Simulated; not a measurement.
# Si2ThOs2, r2SCAN: a self-consistent calculation at fixed positions

Program: an electronic-structure code (development build), plane waves with its own PAW datasets. The cell is disordered. It was generated, and needn't be a real material.

## Input

Lengths are in Å, energies in eV and positions fractional. Keys for the starting density, mixing and convergence are left out.

```yaml
crystal:
  lattice:
    - [5.359436, -0.742919, 1.183263]
    - [0.345721, 3.636718, 0.090656]
    - [0.037769, -0.515262, 4.969694]
  atoms:
    - { symbol: Si, position: [0.892679, 0.870541, 0.888777] }
    - { symbol: Si, position: [0.226078, 0.188639, 0.960487] }
    - { symbol: Th, position: [0.278844, 0.595891, 0.452112] }
    - { symbol: Os, position: [0.819811, 0.40441, 0.225263] }
    - { symbol: Os, position: [0.653433, 0.344876, 0.758308] }
kpoints:
  mp_grid: { grid: [4, 5, 4], shift: [0.0, 0.0, 0.0] }
magnetization:
  spin_polarized: false
scf:
  occupations: { method: tetrahedron }
  lower_state_search: "off"
hamiltonian:
  pseudopotentials: { kind: paw }
  xc: r2scan
basis:
  ecutwfc: 500
```

## Result

- Free energy: -37316.7557 eV per cell, -7463.3511 eV per atom (its zero depends on the PAW datasets)
- Valence electrons: 52
- k-points at the start of the run: 42
- Spin: not polarised

Electrons near each atom are the smooth valence density's integral over a sphere (radii in Å: Si 1.40, Th 1.40, Os 1.40). The spheres may overlap, only waves up to 11 Å⁻¹ are summed, and the values aren't ionic charges.

| Atom | Electrons |
|---|---|
| Si 1 | 4.09 |
| Si 2 | 3.82 |
| Th 3 | 8.62 |
| Os 4 | 15.02 |
| Os 5 | 14.98 |

Long-wave Fourier components of the smooth valence density, as its integral over the cell times exp(-iG·r), in electrons:

| h k l | d, Å | Re | Im |
|---|---|---|---|
| 1 0 0 | 5.384 | -0.86 | 14.0 |
| 0 0 1 | 4.846 | -0.15 | 0.14 |
| 1 0 1 | 4.106 | 1.75 | -3.18 |
| 0 1 0 | 3.643 | -17.6 | -12.4 |
| 1 0 -1 | 3.247 | 2.83 | 14.1 |
| 1 -1 0 | 3.044 | -10.6 | -10.2 |
| 0 1 -1 | 3.016 | -0.18 | -7.57 |
| 1 1 0 | 2.990 | 12.3 | -5.57 |
| 1 -1 1 | 2.832 | 6.35 | 1.12 |
| 0 1 1 | 2.818 | 4.58 | 0.27 |
| 2 0 0 | 2.692 | -11.1 | 0.21 |
| 1 1 1 | 2.629 | -9.21 | 3.00 |
| 2 0 1 | 2.626 | 14.1 | 2.79 |
| 1 1 -1 | 2.468 | 5.37 | -8.16 |

This state isn't known to be the ground state.
